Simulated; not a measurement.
# Ho3In3Tl3, PBE: a self-consistent calculation at fixed positions

Program: an electronic-structure code (development build), plane waves with its own PAW datasets. The cell is a known structure type with other elements put in, then strained and with its atoms displaced. It was generated, and needn't be a real material.

## Input

Lengths are in Å, energies in eV and positions fractional. Keys for the starting density, mixing and convergence are left out.

```yaml
crystal:
  lattice:
    - [8.122137, -0.090862, 0.08457]
    - [-4.139757, 7.011807, -0.025301]
    - [0.040736, 0.009447, 3.835753]
  atoms:
    - { symbol: Ho, position: [0.587109, 0.998215, 0.499867] }
    - { symbol: Ho, position: [0.423395, 0.414702, 0.493954] }
    - { symbol: Ho, position: [0.998267, 0.584639, 0.488722] }
    - { symbol: In, position: [0.335176, 0.67359, 0.991993] }
    - { symbol: In, position: [0.660357, 0.331636, 0.988465] }
    - { symbol: Tl, position: [0.251914, 0.000941, 0.998121] }
    - { symbol: Tl, position: [0.762944, 0.762615, 0.989204] }
    - { symbol: Tl, position: [0.98894, 0.240468, 0.989537] }
    - { symbol: In, position: [0.992699, 0.996882, 0.500227] }
kpoints:
  mp_grid: { grid: [3, 3, 5], shift: [0.0, 0.0, 0.0] }
magnetization:
  spin_polarized: false
scf:
  occupations: { method: fermi_dirac }
  lower_state_search: "off"
hamiltonian:
  pseudopotentials: { kind: paw }
  xc: pbe
basis:
  ecutwfc: 420
```

## Result

- Free energy: -85077.9539 eV per cell, -9453.1060 eV per atom (its zero depends on the PAW datasets)
- Energy extrapolated to zero smearing: -85076.9115 eV per cell
- Valence electrons: 141
- k-points at the start of the run: 23
- Spin: not polarised

Electrons near each atom are the smooth valence density's integral over a sphere (radii in Å: Ho 1.40, In 1.40, Tl 1.40). The spheres may overlap, only waves up to 11 Å⁻¹ are summed, and the values aren't ionic charges.

| Atom | Electrons |
|---|---|
| Ho 1 | 19.01 |
| Ho 2 | 18.98 |
| Ho 3 | 18.99 |
| In 4 | 11.64 |
| In 5 | 11.67 |
| Tl 6 | 11.45 |
| Tl 7 | 11.51 |
| Tl 8 | 11.46 |
| In 9 | 11.81 |

Long-wave Fourier components of the smooth valence density, as its integral over the cell times exp(-iG·r), in electrons:

| h k l | d, Å | Re | Im |
|---|---|---|---|
| 1 -1 0 | 7.085 | -2.29 | -0.86 |
| 0 1 0 | 6.965 | -0.25 | 0.46 |
| 1 0 0 | 6.947 | -2.50 | 2.41 |
| 1 -2 0 | 4.071 | 0.81 | 15.2 |
| 2 -1 0 | 4.060 | -1.75 | -9.87 |
| 1 1 0 | 3.992 | 1.09 | 13.9 |
| 0 0 1 | 3.835 | -12.0 | 0.67 |
| 2 -2 0 | 3.542 | 20.4 | -2.05 |
| 0 2 0 | 3.482 | 20.5 | 1.26 |
| 2 0 0 | 3.473 | 22.9 | 2.43 |
| 1 -1 1 | 3.395 | 0.52 | 0.46 |
| 1 0 1 | 3.387 | 1.31 | -1.54 |
| 0 1 1 | 3.367 | 3.53 | 0.87 |
| 0 1 -1 | 3.352 | 2.76 | -1.22 |

This state isn't known to be the ground state.
